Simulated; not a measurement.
# Mg2C2O6, r2SCAN: a self-consistent calculation at fixed positions

Program: an electronic-structure code (development build), plane waves with its own PAW datasets. The cell matches entry 9000975 of the Crystallography Open Database, at 0.994 times its volume per atom.

## Input

Lengths are in Å, energies in eV and positions fractional. Keys for the starting density, mixing and convergence are left out.

```yaml
crystal:
  lattice:
    - [4.6409, 0.0, 0.0]
    - [-2.32045, 4.019139, 0.0]
    - [-2.32045, 1.339713, 5.052094]
  atoms:
    - { symbol: Mg, position: [0.0, 0.0, 0.0] }
    - { symbol: Mg, position: [0.5, 0.5, 0.5] }
    - { symbol: C, position: [0.25, 0.75, 0.75] }
    - { symbol: C, position: [0.75, 0.25, 0.25] }
    - { symbol: O, position: [0.5264, 0.75, 0.75] }
    - { symbol: O, position: [0.25, 0.0264, 0.75] }
    - { symbol: O, position: [0.9736, 0.4736, 0.75] }
    - { symbol: O, position: [0.4736, 0.25, 0.25] }
    - { symbol: O, position: [0.75, 0.9736, 0.25] }
    - { symbol: O, position: [0.0264, 0.5264, 0.25] }
kpoints:
  mp_grid: { grid: [5, 5, 4], shift: [0.0, 0.0, 0.0] }
magnetization:
  spin_polarized: false
scf:
  occupations: { method: cold, width: 0.0127 }
  lower_state_search: "off"
hamiltonian:
  pseudopotentials: { kind: paw }
  xc: r2scan
basis:
  ecutwfc: 500
```

## Result

- Free energy: -7774.1440 eV per cell, -777.4144 eV per atom (its zero depends on the PAW datasets)
- Energy extrapolated to zero smearing: -7774.1440 eV per cell
- Valence electrons: 64
- k-points at the start of the run: 33
- Spin: not polarised

Electrons near each atom are the smooth valence density's integral over a sphere (radii in Å: Mg 1.40, C 1.06, O 0.95). The spheres may overlap, only waves up to 11 Å⁻¹ are summed, and the values aren't ionic charges.

| Atom | Electrons |
|---|---|
| Mg 1 | 9.40 |
| Mg 2 | 9.40 |
| C 3 | 5.98 |
| C 4 | 5.98 |
| O 5 | 6.04 |
| O 6 | 6.04 |
| O 7 | 6.04 |
| O 8 | 6.04 |
| O 9 | 6.04 |
| O 10 | 6.04 |

Long-wave Fourier components of the smooth valence density, as its integral over the cell times exp(-iG·r), in electrons:

| h k l | d, Å | Re | Im |
|---|---|---|---|
| 1 0 -1 | 3.551 | 3.91 | 0.00 |
| 1 -1 0 | 3.551 | 3.91 | 0.00 |
| 0 1 1 | 3.551 | 3.91 | 0.00 |
| 0 1 -1 | 2.757 | 22.8 | 0.00 |
| 1 0 1 | 2.757 | 22.8 | 0.00 |
| 1 -1 -2 | 2.757 | 22.8 | 0.00 |
| 0 0 2 | 2.526 | -14.0 | 0.00 |
| 2 -1 -1 | 2.321 | 5.96 | 0.00 |
| 1 1 0 | 2.321 | 5.96 | 0.00 |
| 1 -2 -1 | 2.321 | 5.96 | 0.00 |
| 2 -1 0 | 2.109 | -15.1 | 0.00 |
| 2 -1 -2 | 2.109 | 15.1 | 0.00 |
| 1 1 1 | 2.109 | 15.1 | 0.00 |
| 1 1 -1 | 2.109 | -15.1 | 0.00 |

This state isn't known to be the ground state.
